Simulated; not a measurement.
# Ca2As2Dy2, a composed functional: a self-consistent calculation at fixed positions

Program: an electronic-structure code (development build), plane waves with its own PAW datasets. The cell is a known structure type with other elements put in, then strained and with its atoms displaced. It was generated, and needn't be a real material.

## Input

Lengths are in Å, energies in eV and positions fractional. Keys for the starting density, mixing and convergence are left out.

```yaml
crystal:
  lattice:
    - [5.078064, -0.032646, -0.030539]
    - [-0.032646, 5.103009, -0.040907]
    - [-0.044264, -0.059293, 7.367133]
  atoms:
    - { symbol: Ca, position: [0.004899, 0.997306, 0.996039] }
    - { symbol: Ca, position: [0.491807, 0.508147, 0.007361] }
    - { symbol: As, position: [4.6e-05, 0.501102, 0.763625] }
    - { symbol: As, position: [0.500772, 0.998116, 0.244793] }
    - { symbol: Dy, position: [0.006053, 0.988326, 0.507931] }
    - { symbol: Dy, position: [0.51497, 0.502765, 0.499528] }
kpoints:
  mp_grid: { grid: [4, 4, 3], shift: [0.0, 0.5, 0.5] }
magnetization:
  spin_polarized: false
scf:
  occupations: { method: fermi_dirac }
  lower_state_search: "off"
hamiltonian:
  pseudopotentials: { kind: paw }
  xc: { exchange: { b88: 0.65, rpbe: 0.35 }, correlation: lyp }
basis:
  ecutwfc: 420
```

## Result

- Free energy: -34614.8415 eV per cell, -5769.1403 eV per atom (its zero depends on the PAW datasets)
- Energy extrapolated to zero smearing: -34614.2199 eV per cell
- Valence electrons: 90
- k-points at the start of the run: 24
- Spin: not polarised

Electrons near each atom are the smooth valence density's integral over a sphere (radii in Å: Ca 1.40, As 1.40, Dy 1.40). The spheres may overlap, only waves up to 11 Å⁻¹ are summed, and the values aren't ionic charges.

| Atom | Electrons |
|---|---|
| Ca 1 | 8.43 |
| Ca 2 | 8.44 |
| As 3 | 14.11 |
| As 4 | 14.10 |
| Dy 5 | 17.89 |
| Dy 6 | 17.89 |

Long-wave Fourier components of the smooth valence density, as its integral over the cell times exp(-iG·r), in electrons:

| h k l | d, Å | Re | Im |
|---|---|---|---|
| 0 0 1 | 7.366 | -17.1 | 0.62 |
| 0 1 0 | 5.102 | -0.03 | 2.29 |
| 1 0 0 | 5.077 | 0.07 | 0.35 |
| 0 1 -1 | 4.226 | -0.59 | 22.0 |
| 1 0 -1 | 4.205 | 0.54 | -27.0 |
| 0 1 1 | 4.163 | -0.55 | -23.7 |
| 1 0 1 | 4.157 | 0.69 | 23.9 |
| 0 0 2 | 3.683 | 18.8 | -0.41 |
| 1 -1 0 | 3.623 | 18.4 | -2.21 |
| 1 1 0 | 3.576 | 18.3 | -1.16 |
| 1 -1 1 | 3.254 | -15.7 | 3.38 |
| 1 -1 -1 | 3.247 | -16.4 | 2.32 |
| 1 1 -1 | 3.242 | -15.9 | 0.41 |
| 1 1 1 | 3.192 | -16.1 | 1.46 |

This state isn't known to be the ground state.
